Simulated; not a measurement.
# Au4Ru6Rb, r2SCAN: a self-consistent calculation at fixed positions

Program: an electronic-structure code (development build), plane waves with its own PAW datasets. The cell is a known structure type with other elements put in, then strained and with its atoms displaced. It was generated, and needn't be a real material.

## Input

Lengths are in Å, energies in eV and positions fractional. Keys for the starting density, mixing and convergence are left out.

```yaml
crystal:
  lattice:
    - [7.290319, 0.032696, -0.005104]
    - [-3.616844, 6.324966, -0.001077]
    - [-0.002834, -0.002327, 4.032473]
  atoms:
    - { symbol: Au, position: [0.334234, 0.664046, 0.016958] }
    - { symbol: Au, position: [0.773427, 0.189244, 0.510516] }
    - { symbol: Au, position: [0.429017, 0.201843, 0.486827] }
    - { symbol: Au, position: [0.790203, 0.584452, 0.494117] }
    - { symbol: Ru, position: [0.194124, 0.808425, 0.491679] }
    - { symbol: Ru, position: [0.596742, 0.798791, 0.499526] }
    - { symbol: Ru, position: [0.197409, 0.388085, 0.499271] }
    - { symbol: Ru, position: [0.531108, 0.473269, 0.013784] }
    - { symbol: Ru, position: [0.941638, 0.468626, 0.987606] }
    - { symbol: Ru, position: [0.525451, 0.056102, 0.021632] }
    - { symbol: Rb, position: [0.992413, 0.002017, 0.00612] }
kpoints:
  mp_grid: { grid: [3, 3, 5], shift: [0.5, 0.5, 0.5] }
magnetization:
  spin_polarized: false
scf:
  occupations: { method: fermi_dirac }
  lower_state_search: "off"
hamiltonian:
  pseudopotentials: { kind: paw }
  xc: r2scan
basis:
  ecutwfc: 500
```

## Result

- Free energy: -91264.2210 eV per cell, -8296.7474 eV per atom (its zero depends on the PAW datasets)
- Energy extrapolated to zero smearing: -91263.9449 eV per cell
- Valence electrons: 181
- k-points at the start of the run: 23
- Spin: not polarised

Electrons near each atom are the smooth valence density's integral over a sphere (radii in Å: Au 1.40, Ru 1.40, Rb 1.40). The spheres may overlap, only waves up to 11 Å⁻¹ are summed, and the values aren't ionic charges.

| Atom | Electrons |
|---|---|
| Au 1 | 18.42 |
| Au 2 | 18.32 |
| Au 3 | 18.37 |
| Au 4 | 18.26 |
| Ru 5 | 15.09 |
| Ru 6 | 15.18 |
| Ru 7 | 15.01 |
| Ru 8 | 15.24 |
| Ru 9 | 15.15 |
| Ru 10 | 15.36 |
| Rb 11 | 7.60 |

Long-wave Fourier components of the smooth valence density, as its integral over the cell times exp(-iG·r), in electrons:

| h k l | d, Å | Re | Im |
|---|---|---|---|
| 1 0 0 | 6.345 | -26.5 | 3.03 |
| 0 1 0 | 6.341 | -20.5 | -1.33 |
| 1 -1 0 | 6.296 | -24.2 | -1.92 |
| 0 0 1 | 4.032 | -23.1 | -4.96 |
| 1 1 0 | 3.671 | -2.34 | 1.72 |
| 2 -1 0 | 3.645 | 0.69 | -0.17 |
| 1 -2 0 | 3.643 | -5.17 | -1.71 |
| 1 0 -1 | 3.406 | -2.02 | -13.3 |
| 0 1 -1 | 3.405 | -10.4 | 8.33 |
| 0 1 1 | 3.401 | -7.94 | 7.27 |
| 1 0 1 | 3.401 | -6.92 | -4.42 |
| 1 -1 -1 | 3.397 | -4.07 | 9.76 |
| 1 -1 1 | 3.395 | -7.05 | 8.91 |
| 2 0 0 | 3.172 | -2.11 | 7.73 |

This state isn't known to be the ground state.
